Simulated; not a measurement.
# Na6N3, a composed functional: a self-consistent calculation at fixed positions

Program: an electronic-structure code (development build), plane waves with its own PAW datasets. The cell is a known structure type with other elements put in, at an estimated volume. It was generated, and needn't be a real material.

## Input

Lengths are in Å, energies in eV and positions fractional. Keys for the starting density, mixing and convergence are left out.

```yaml
crystal:
  lattice:
    - [2.823423, 4.890296, 0.0]
    - [-2.823411, 4.890296, 0.0]
    - [0.0, 0.0, 5.25522]
  atoms:
    - { symbol: Na, position: [0.333, 0.667, 0.2491] }
    - { symbol: Na, position: [0.0, 0.333, 0.2491] }
    - { symbol: Na, position: [0.667, 0.0, 0.2491] }
    - { symbol: Na, position: [0.0, 0.667, 0.7509] }
    - { symbol: Na, position: [0.667, 0.333, 0.7509] }
    - { symbol: Na, position: [0.333, 0.0, 0.7509] }
    - { symbol: "N", position: [0.3333, 0.3334, 0.5] }
    - { symbol: "N", position: [0.6667, 0.6666, 0.5] }
    - { symbol: "N", position: [0.0, 0.0, 0.0] }
kpoints:
  mp_grid: { grid: [2, 2, 2], shift: [0, 0, 0] }
magnetization:
  spin_polarized: false
scf:
  occupations: { method: fermi_dirac, width: 0.0112 }
hamiltonian:
  pseudopotentials: { kind: paw }
  xc:
    exchange: hjs_pbesol
    correlation: pbesol
    exx: { coeff: 0.173, omega: 0.229 }
basis:
  ecutwfc: 420
```

## Result

The hybrid ran on the mesh above. Its free energy and density were then corrected to a 4×4×4 mesh, by adding the change that a PBEsol run showed between the two meshes.

- Free energy: -10000.6131 eV per cell, -1111.1792 eV per atom (its zero depends on the PAW datasets)
- Valence electrons: 69
- k-points at the start of the run: 6
- Spin: not polarised

Electrons near each atom are the smooth valence density's integral over a sphere (radii in Å: Na 1.40, N 1.02). The spheres may overlap, only waves up to 11 Å⁻¹ are summed, and the values aren't ionic charges.

| Atom | Electrons |
|---|---|
| Na 1 | 8.56 |
| Na 2 | 8.56 |
| Na 3 | 8.56 |
| Na 4 | 8.56 |
| Na 5 | 8.56 |
| Na 6 | 8.56 |
| N 7 | 4.49 |
| N 8 | 4.49 |
| N 9 | 4.58 |

Long-wave Fourier components of the smooth valence density, as its integral over the cell times exp(-iG·r), in electrons:

| h k l | d, Å | Re | Im |
|---|---|---|---|
| 0 0 1 | 5.255 | -4.31 | 0.00 |
| 1 1 0 | 4.890 | 0.18 | 0.00 |
| 1 0 0 | 4.890 | 0.18 | 0.00 |
| 0 1 0 | 4.890 | 0.17 | 0.00 |
| 1 1 1 | 3.580 | 8.13 | 0.00 |
| 1 1 -1 | 3.580 | 8.13 | 0.00 |
| 1 0 1 | 3.580 | 8.13 | 0.00 |
| 1 0 -1 | 3.580 | 8.13 | 0.00 |
| 0 1 1 | 3.580 | 8.13 | 0.00 |
| 0 1 -1 | 3.580 | 8.13 | 0.00 |
| 2 1 0 | 2.823 | -9.71 | 0.00 |
| 1 2 0 | 2.823 | -9.71 | 0.00 |
| 1 -1 0 | 2.823 | -9.71 | 0.00 |
| 0 0 2 | 2.628 | -29.3 | 0.00 |

This state isn't known to be the ground state.
